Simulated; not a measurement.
# Ag2Fe2Se4, PBE +U: a self-consistent calculation at fixed positions

Program: an electronic-structure code (development build), plane waves with its own PAW datasets. The cell is a known structure type with other elements put in, at an estimated volume. It was generated, and needn't be a real material.

## Input

Lengths are in Å, energies in eV and positions fractional. Keys for the starting density, mixing and convergence are left out.

```yaml
crystal:
  lattice:
    - [0.0, -2.129443, 7.005148]
    - [3.688298, -4.258877, -7.005148]
    - [-1.844149, -3.19416, 0.0]
  atoms:
    - { symbol: Ag, position: [0.3795, 0.9241, 0.8482] }
    - { symbol: Ag, position: [0.8795, 0.4241, 0.8482] }
    - { symbol: Fe, position: [0.0, 0.0, 0.0], spin: 4.0 }
    - { symbol: Fe, position: [0.5, 0.5, 0.0], spin: 4.0 }
    - { symbol: Se, position: [0.1735, 0.3653, 0.7306] }
    - { symbol: Se, position: [0.6735, 0.8653, 0.7306] }
    - { symbol: Se, position: [0.33375, 0.13325, 0.2665] }
    - { symbol: Se, position: [0.83375, 0.63325, 0.2665] }
kpoints:
  mp_grid: { grid: [4, 3, 6], shift: [0.0, 0.0, 0.5] }
magnetization:
  spin_polarized: true
scf:
  occupations: { method: fermi_dirac }
hamiltonian:
  pseudopotentials: { kind: paw }
  xc: pbe
  hubbard:
    sites: [{ species: Fe, l: d, u_eff: 3.69 }]
    projectors: all-electron-ortho-atomic
basis:
  ecutwfc: 420
```

## Result

- Free energy: -46015.7355 eV per cell, -5751.9669 eV per atom (its zero depends on the PAW datasets)
- Energy extrapolated to zero smearing: -46015.6866 eV per cell
- Valence electrons: 134
- k-points at the start of the run: 36
- Spin: collinear
- Total spin moment of the cell: about 6.1 μB

Electrons near each atom are the smooth valence density's integral over a sphere (radii in Å: Ag 1.40, Fe 1.40, Se 1.40). The spheres may overlap, only waves up to 11 Å⁻¹ are summed, and the values aren't ionic charges. The spin moments are the program's own, from other spheres that don't overlap.

| Atom | Electrons | Spin moment, μB |
|---|---|---|
| Ag 1 | 18.00 | -0.03 |
| Ag 2 | 18.00 | -0.03 |
| Fe 3 | 15.42 | 3.17 |
| Fe 4 | 15.42 | 3.17 |
| Se 5 | 15.12 | -0.12 |
| Se 6 | 15.12 | -0.12 |
| Se 7 | 15.11 | -0.10 |
| Se 8 | 15.11 | -0.10 |

Long-wave Fourier components of the smooth valence density, as the integral over the cell of the density times exp(-iG·r), in electrons:

| h k l | d, Å | Re | Im |
|---|---|---|---|
| 1 -1 0 | 7.005 | 15.7 | -10.1 |
| 2 -2 0 | 3.503 | 11.1 | 16.8 |
| 0 0 1 | 3.158 | 33.3 | 21.3 |
| 1 1 1 | 3.158 | 33.4 | -21.3 |
| 0 2 0 | 3.158 | 33.4 | 21.3 |
| 1 1 0 | 3.056 | -28.5 | -23.4 |
| 1 -1 1 | 3.056 | -28.5 | -23.3 |
| 0 2 1 | 3.056 | -28.4 | 23.3 |
| 1 -1 -1 | 2.729 | 39.7 | 13.3 |
| 2 0 1 | 2.729 | 39.6 | 13.3 |
| 1 -3 0 | 2.729 | 39.8 | 13.3 |
| 2 0 0 | 2.543 | 0.97 | 23.0 |
| 2 -2 1 | 2.543 | 1.00 | 23.0 |
| 1 -3 -1 | 2.543 | 1.24 | 23.0 |

This state isn't known to be the ground state.
